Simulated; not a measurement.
# Ir3Ga8Cd2, a composed functional: a self-consistent calculation at fixed positions

Program: an electronic-structure code (development build), plane waves with its own PAW datasets. The cell is a known structure type with other elements put in, then strained and with its atoms displaced. It was generated, and needn't be a real material.

## Input

Lengths are in Å, energies in eV and positions fractional. Keys for the starting density, mixing and convergence are left out.

```yaml
crystal:
  lattice:
    - [0.012628, 6.741582, -0.015405]
    - [6.215809, -3.359044, -0.039973]
    - [1.937887, 0.015912, -5.455587]
  atoms:
    - { symbol: Ir, position: [0.257756, 0.993512, 0.996232] }
    - { symbol: Ir, position: [0.743197, 7.9e-05, 0.993857] }
    - { symbol: Ga, position: [0.086134, 0.16563, 0.098826] }
    - { symbol: Ga, position: [0.921442, 0.835095, 0.89044] }
    - { symbol: Ir, position: [0.994398, 0.001079, 0.490564] }
    - { symbol: Ga, position: [0.321632, 0.177264, 0.612882] }
    - { symbol: Ga, position: [0.139054, 0.815611, 0.384441] }
    - { symbol: Ga, position: [0.677083, 0.816426, 0.387035] }
    - { symbol: Ga, position: [0.854002, 0.179297, 0.607893] }
    - { symbol: Cd, position: [0.72814, 0.451913, 0.331446] }
    - { symbol: Cd, position: [0.288489, 0.571716, 0.655689] }
    - { symbol: Ga, position: [0.593695, 0.198185, 0.069524] }
    - { symbol: Ga, position: [0.398957, 0.800239, 0.929695] }
kpoints:
  mp_grid: { grid: [3, 3, 4], shift: [0.5, 0.5, 0.0] }
magnetization:
  spin_polarized: false
scf:
  occupations: { method: fermi_dirac }
  lower_state_search: "off"
hamiltonian:
  pseudopotentials: { kind: paw }
  xc:
    exchange: { pbe: { weight: 1.0, kappa: 0.762, mu: 0.1641 } }
    correlation: pbesol
basis:
  ecutwfc: 420
```

## Result

- Free energy: -82112.9516 eV per cell, -6316.3809 eV per atom (its zero depends on the PAW datasets)
- Energy extrapolated to zero smearing: -82112.8755 eV per cell
- Valence electrons: 195
- k-points at the start of the run: 19
- Spin: not polarised

Electrons near each atom are the smooth valence density's integral over a sphere (radii in Å: Ir 1.40, Ga 1.40, Cd 1.40). The spheres may overlap, only waves up to 11 Å⁻¹ are summed, and the values aren't ionic charges.

| Atom | Electrons |
|---|---|
| Ir 1 | 17.39 |
| Ir 2 | 17.22 |
| Ga 3 | 13.28 |
| Ga 4 | 13.30 |
| Ir 5 | 17.37 |
| Ga 6 | 12.95 |
| Ga 7 | 13.02 |
| Ga 8 | 13.08 |
| Ga 9 | 13.07 |
| Cd 10 | 18.91 |
| Cd 11 | 18.95 |
| Ga 12 | 12.83 |
| Ga 13 | 13.04 |

Long-wave Fourier components of the smooth valence density, as its integral over the cell times exp(-iG·r), in electrons:

| h k l | d, Å | Re | Im |
|---|---|---|---|
| 0 1 0 | 5.847 | 49.6 | 3.30 |
| 1 0 0 | 5.846 | 12.2 | 0.23 |
| 1 -1 0 | 5.835 | 11.8 | -0.54 |
| 0 0 1 | 5.441 | 0.16 | -0.46 |
| 0 1 1 | 4.907 | 26.4 | 0.76 |
| 1 0 1 | 4.383 | 12.3 | -2.72 |
| 1 -1 -1 | 4.358 | 12.4 | -0.88 |
| 1 -1 1 | 3.685 | -39.8 | -2.93 |
| 1 0 -1 | 3.675 | -39.4 | 0.81 |
| 0 1 -1 | 3.439 | 30.8 | -3.03 |
| 1 1 0 | 3.378 | 31.3 | -1.28 |
| 1 -2 0 | 3.372 | 30.3 | 1.71 |
| 2 -1 0 | 3.371 | 18.5 | 0.19 |
| 1 1 1 | 3.353 | -36.0 | 1.41 |

This state isn't known to be the ground state.
